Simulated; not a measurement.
# Hf4Si4Te3, PBE: a self-consistent calculation at fixed positions

Program: an electronic-structure code (development build), plane waves with its own PAW datasets. The cell is a crystal's, with a point defect. It was generated, and needn't be a real material.

## Input

Lengths are in Å, energies in eV and positions fractional. Keys for the starting density, mixing and convergence are left out.

```yaml
crystal:
  lattice:
    - [7.483864, 0.006031, 0.029793]
    - [0.003016, 3.706024, -0.062586]
    - [3.781426, -0.162914, 9.637237]
  atoms:
    - { symbol: Hf, position: [0.403353, 0.482328, 0.242172] }
    - { symbol: Hf, position: [0.920757, 0.544065, 0.2137] }
    - { symbol: Hf, position: [0.415591, 0.899264, 0.769975] }
    - { symbol: Hf, position: [0.872014, 0.995612, 0.77227] }
    - { symbol: Si, position: [0.012525, 0.972391, 0.988201] }
    - { symbol: Si, position: [0.556405, 0.9188, 0.984962] }
    - { symbol: Si, position: [0.259274, 0.457505, 0.970636] }
    - { symbol: Si, position: [0.735871, 0.42744, 0.997161] }
    - { symbol: Te, position: [0.204055, 0.369403, 0.655464] }
    - { symbol: Te, position: [0.674697, 0.488196, 0.643935] }
    - { symbol: Te, position: [0.039177, 0.034379, 0.348827] }
kpoints:
  mp_grid: { grid: [3, 5, 2], shift: [0.5, 0.0, 0.5] }
magnetization:
  spin_polarized: false
scf:
  occupations: { method: fermi_dirac }
  lower_state_search: "off"
hamiltonian:
  pseudopotentials: { kind: paw }
  xc: pbe
basis:
  ecutwfc: 420
```

## Result

- Free energy: -86369.8630 eV per cell, -7851.8057 eV per atom (its zero depends on the PAW datasets)
- Energy extrapolated to zero smearing: -86369.7845 eV per cell
- Valence electrons: 168
- k-points at the start of the run: 15
- Spin: not polarised

Electrons near each atom are the smooth valence density's integral over a sphere (radii in Å: Hf 1.40, Si 1.40, Te 1.40). The spheres may overlap, only waves up to 11 Å⁻¹ are summed, and the values aren't ionic charges.

| Atom | Electrons |
|---|---|
| Hf 1 | 23.62 |
| Hf 2 | 23.98 |
| Hf 3 | 24.30 |
| Hf 4 | 24.05 |
| Si 5 | 3.37 |
| Si 6 | 3.59 |
| Si 7 | 3.36 |
| Si 8 | 3.61 |
| Te 9 | 14.24 |
| Te 10 | 14.45 |
| Te 11 | 14.33 |

Long-wave Fourier components of the smooth valence density, as its integral over the cell times exp(-iG·r), in electrons:

| h k l | d, Å | Re | Im |
|---|---|---|---|
| 0 0 1 | 9.618 | 1.10 | 13.6 |
| 1 0 1 | 6.994 | -11.6 | -12.5 |
| 1 0 0 | 6.955 | 8.43 | -0.70 |
| 1 0 2 | 4.889 | 5.12 | 8.98 |
| 1 0 -1 | 4.850 | 5.17 | 21.1 |
| 0 0 2 | 4.809 | -85.2 | -10.6 |
| 2 0 1 | 3.742 | 12.6 | -9.36 |
| 0 1 0 | 3.704 | -10.4 | 3.98 |
| 0 1 -1 | 3.497 | 7.60 | -38.9 |
| 2 0 2 | 3.497 | -32.2 | -41.7 |
| 2 0 0 | 3.478 | 19.4 | 48.1 |
| 1 0 3 | 3.433 | 5.99 | -12.9 |
| 0 1 1 | 3.418 | 0.49 | 55.7 |
| 1 0 -2 | 3.410 | -3.63 | -3.52 |

This state isn't known to be the ground state.
